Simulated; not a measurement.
# O4CaGeLi2, BLYP: a self-consistent calculation at fixed positions

Program: an electronic-structure code (development build), plane waves with its own PAW datasets. The cell is strained, with displaced atoms. It was generated, and needn't be a real material.

## Input

Lengths are in Å, energies in eV and positions fractional. Keys for the starting density, mixing and convergence are left out.

```yaml
crystal:
  lattice:
    - [-2.626262, 2.636523, 3.374243]
    - [2.61814, -2.604599, 3.343025]
    - [2.648855, 2.627192, -3.349357]
  atoms:
    - { symbol: O, position: [0.344284, 0.329402, 0.406497] }
    - { symbol: O, position: [0.669535, 0.061331, 0.998098] }
    - { symbol: O, position: [0.89848, 0.940322, 0.610748] }
    - { symbol: O, position: [0.016328, 0.63909, 0.98321] }
    - { symbol: Ca, position: [0.543392, 0.51926, 0.998504] }
    - { symbol: Ge, position: [0.00308, 0.042145, 0.005351] }
    - { symbol: Li, position: [0.71243, 0.219202, 0.424287] }
    - { symbol: Li, position: [0.241094, 0.740377, 0.484839] }
kpoints:
  mp_grid: { grid: [4, 4, 5], shift: [0.0, 0.5, 0.5] }
magnetization:
  spin_polarized: false
scf:
  occupations: { method: fermi_dirac }
  lower_state_search: "off"
hamiltonian:
  pseudopotentials: { kind: paw }
  xc: blyp
basis:
  ecutwfc: 420
```

## Result

- Free energy: -8822.4651 eV per cell, -1102.8081 eV per atom (its zero depends on the PAW datasets)
- Energy extrapolated to zero smearing: -8822.4651 eV per cell
- Valence electrons: 54
- k-points at the start of the run: 40
- Spin: not polarised

Electrons near each atom are the smooth valence density's integral over a sphere (radii in Å: O 0.95, Ca 1.40, Ge 1.40, Li 1.40). The spheres may overlap, only waves up to 11 Å⁻¹ are summed, and the values aren't ionic charges.

| Atom | Electrons |
|---|---|
| O 1 | 5.81 |
| O 2 | 5.87 |
| O 3 | 5.89 |
| O 4 | 5.66 |
| Ca 5 | 8.48 |
| Ge 6 | 15.67 |
| Li 7 | 3.68 |
| Li 8 | 3.12 |

Long-wave Fourier components of the smooth valence density, as the integral over the cell of the density times exp(-iG·r), in electrons:

| h k l | d, Å | Re | Im |
|---|---|---|---|
| 1 0 0 | 4.162 | 7.90 | 4.55 |
| 1 0 -1 | 4.150 | 10.2 | 2.60 |
| 0 1 0 | 4.140 | 7.83 | -2.60 |
| 0 1 -1 | 4.124 | 8.31 | -1.45 |
| 0 0 1 | 3.739 | 15.2 | -0.40 |
| 1 -1 0 | 3.707 | 14.9 | 1.95 |
| 1 1 -1 | 3.358 | 8.67 | -5.31 |
| 1 -1 -1 | 2.633 | 4.64 | 0.00 |
| 1 -1 1 | 2.632 | 3.44 | 1.35 |
| 1 1 0 | 2.505 | 13.5 | 10.9 |
| 2 0 -1 | 2.499 | 18.4 | -14.7 |
| 1 1 -2 | 2.492 | 13.6 | 8.62 |
| 0 2 -1 | 2.479 | 16.7 | -19.8 |
| 1 0 1 | 2.234 | 2.88 | 7.91 |

This state isn't known to be the ground state.
